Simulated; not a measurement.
# MgPr, PBE: a self-consistent calculation at fixed positions

Program: an electronic-structure code (development build), plane waves with its own PAW datasets. The cell is a slab in vacuum. It was generated, and needn't be a real material.

## Input

Lengths are in Å, energies in eV and positions fractional. Keys for the starting density, mixing and convergence are left out.

```yaml
crystal:
  lattice:
    - [3.930177, 0.0, 0.0]
    - [0.078147, 3.908593, 0.0]
    - [0.0, 0.0, 14.697283]
  atoms:
    - { symbol: Mg, position: [0.962352, 0.032116, 0.204431] }
    - { symbol: Pr, position: [0.483884, 0.523055, 0.067382] }
kpoints:
  mp_grid: { grid: [5, 5, 1], shift: [0.5, 0.5, 0.0] }
magnetization:
  spin_polarized: false
scf:
  occupations: { method: fermi_dirac }
  lower_state_search: "off"
hamiltonian:
  pseudopotentials: { kind: paw }
  xc: pbe
basis:
  ecutwfc: 420
```

## Result

- Free energy: -8856.0720 eV per cell, -4428.0360 eV per atom (its zero depends on the PAW datasets)
- Energy extrapolated to zero smearing: -8855.7598 eV per cell
- Valence electrons: 23
- k-points at the start of the run: 13
- Spin: not polarised

Electrons near each atom are the smooth valence density's integral over a sphere (radii in Å: Mg 1.40, Pr 1.40). The spheres may overlap, only waves up to 11 Å⁻¹ are summed, and the values aren't ionic charges.

| Atom | Electrons |
|---|---|
| Mg 1 | 8.76 |
| Pr 2 | 10.37 |

Long-wave Fourier components of the smooth valence density, as its integral over the cell times exp(-iG·r), in electrons:

| h k l | d, Å | Re | Im |
|---|---|---|---|
| 0 0 1 | 14.697 | 14.1 | -14.6 |
| 0 0 2 | 7.349 | -0.51 | -13.4 |
| 0 0 3 | 4.899 | -3.88 | -3.32 |
| 1 0 0 | 3.929 | 0.18 | 1.08 |
| 0 1 0 | 3.909 | 0.31 | -0.50 |
| 1 0 1 | 3.796 | -2.93 | -4.29 |
| 1 0 -1 | 3.796 | -5.79 | 4.02 |
| 0 1 1 | 3.777 | -5.32 | -3.74 |
| 0 1 -1 | 3.777 | -3.23 | 4.73 |
| 0 0 4 | 3.674 | 2.17 | -0.14 |
| 1 0 2 | 3.465 | -9.91 | -0.90 |
| 1 0 -2 | 3.465 | -10.8 | -2.90 |
| 0 1 2 | 3.451 | -10.5 | 2.80 |
| 0 1 -2 | 3.451 | -10.3 | 0.95 |

This state isn't known to be the ground state.
